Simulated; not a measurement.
# Si4Ta4Rh4, r2SCAN: a self-consistent calculation at fixed positions

Program: an electronic-structure code (development build), plane waves with its own PAW datasets. The cell is strained, with displaced atoms. It was generated, and needn't be a real material.

## Input

Lengths are in Å, energies in eV and positions fractional. Keys for the starting density, mixing and convergence are left out.

```yaml
crystal:
  lattice:
    - [6.180845, -0.046701, 0.051778]
    - [-0.027488, 3.570756, 0.044509]
    - [0.059358, 0.086689, 7.148255]
  atoms:
    - { symbol: Si, position: [0.794494, 0.27644, 0.634583] }
    - { symbol: Si, position: [0.684815, 0.723362, 0.1546] }
    - { symbol: Si, position: [0.256743, 0.284815, 0.856473] }
    - { symbol: Si, position: [0.216889, 0.769559, 0.405138] }
    - { symbol: Ta, position: [0.014907, 0.244061, 0.188802] }
    - { symbol: Ta, position: [0.480654, 0.79727, 0.669564] }
    - { symbol: Ta, position: [0.510554, 0.220237, 0.302423] }
    - { symbol: Ta, position: [0.971805, 0.74672, 0.874415] }
    - { symbol: Rh, position: [0.153122, 0.286256, 0.55807] }
    - { symbol: Rh, position: [0.390733, 0.736693, 0.046747] }
    - { symbol: Rh, position: [0.682272, 0.187582, 0.93647] }
    - { symbol: Rh, position: [0.870354, 0.720012, 0.438048] }
kpoints:
  mp_grid: { grid: [3, 5, 3], shift: [0.0, 0.5, 0.0] }
magnetization:
  spin_polarized: false
scf:
  occupations: { method: fermi_dirac }
  lower_state_search: "off"
hamiltonian:
  pseudopotentials: { kind: paw }
  xc: r2scan
basis:
  ecutwfc: 500
```

## Result

- Free energy: -67997.5163 eV per cell, -5666.4597 eV per atom (its zero depends on the PAW datasets)
- Energy extrapolated to zero smearing: -67997.4584 eV per cell
- Valence electrons: 136
- k-points at the start of the run: 23
- Spin: not polarised

Electrons near each atom are the smooth valence density's integral over a sphere (radii in Å: Si 1.40, Ta 1.40, Rh 1.40). The spheres may overlap, only waves up to 11 Å⁻¹ are summed, and the values aren't ionic charges.

| Atom | Electrons |
|---|---|
| Si 1 | 4.64 |
| Si 2 | 5.49 |
| Si 3 | 4.45 |
| Si 4 | 5.21 |
| Ta 5 | 11.41 |
| Ta 6 | 11.43 |
| Ta 7 | 11.66 |
| Ta 8 | 11.59 |
| Rh 9 | 17.42 |
| Rh 10 | 17.21 |
| Rh 11 | 17.19 |
| Rh 12 | 17.25 |

Long-wave Fourier components of the smooth valence density, as the integral over the cell of the density times exp(-iG·r), in electrons:

| h k l | d, Å | Re | Im |
|---|---|---|---|
| 0 0 1 | 7.146 | 2.41 | -1.65 |
| 1 0 0 | 6.180 | 1.07 | 2.80 |
| 1 0 1 | 4.714 | -14.6 | 5.60 |
| 1 0 -1 | 4.636 | -16.0 | 6.30 |
| 0 0 2 | 3.573 | 19.8 | 2.91 |
| 0 1 0 | 3.570 | 1.80 | 0.85 |
| 0 1 1 | 3.225 | 0.91 | 4.02 |
| 0 1 -1 | 3.162 | 10.3 | 0.44 |
| 1 0 2 | 3.116 | -16.6 | 6.49 |
| 1 -1 0 | 3.112 | -6.06 | 7.93 |
| 2 0 0 | 3.090 | 12.8 | 4.38 |
| 1 0 -2 | 3.071 | 24.9 | -6.49 |
| 1 1 0 | 3.070 | -8.00 | 1.13 |
| 1 -1 -1 | 2.867 | -17.6 | 9.33 |

This state isn't known to be the ground state.
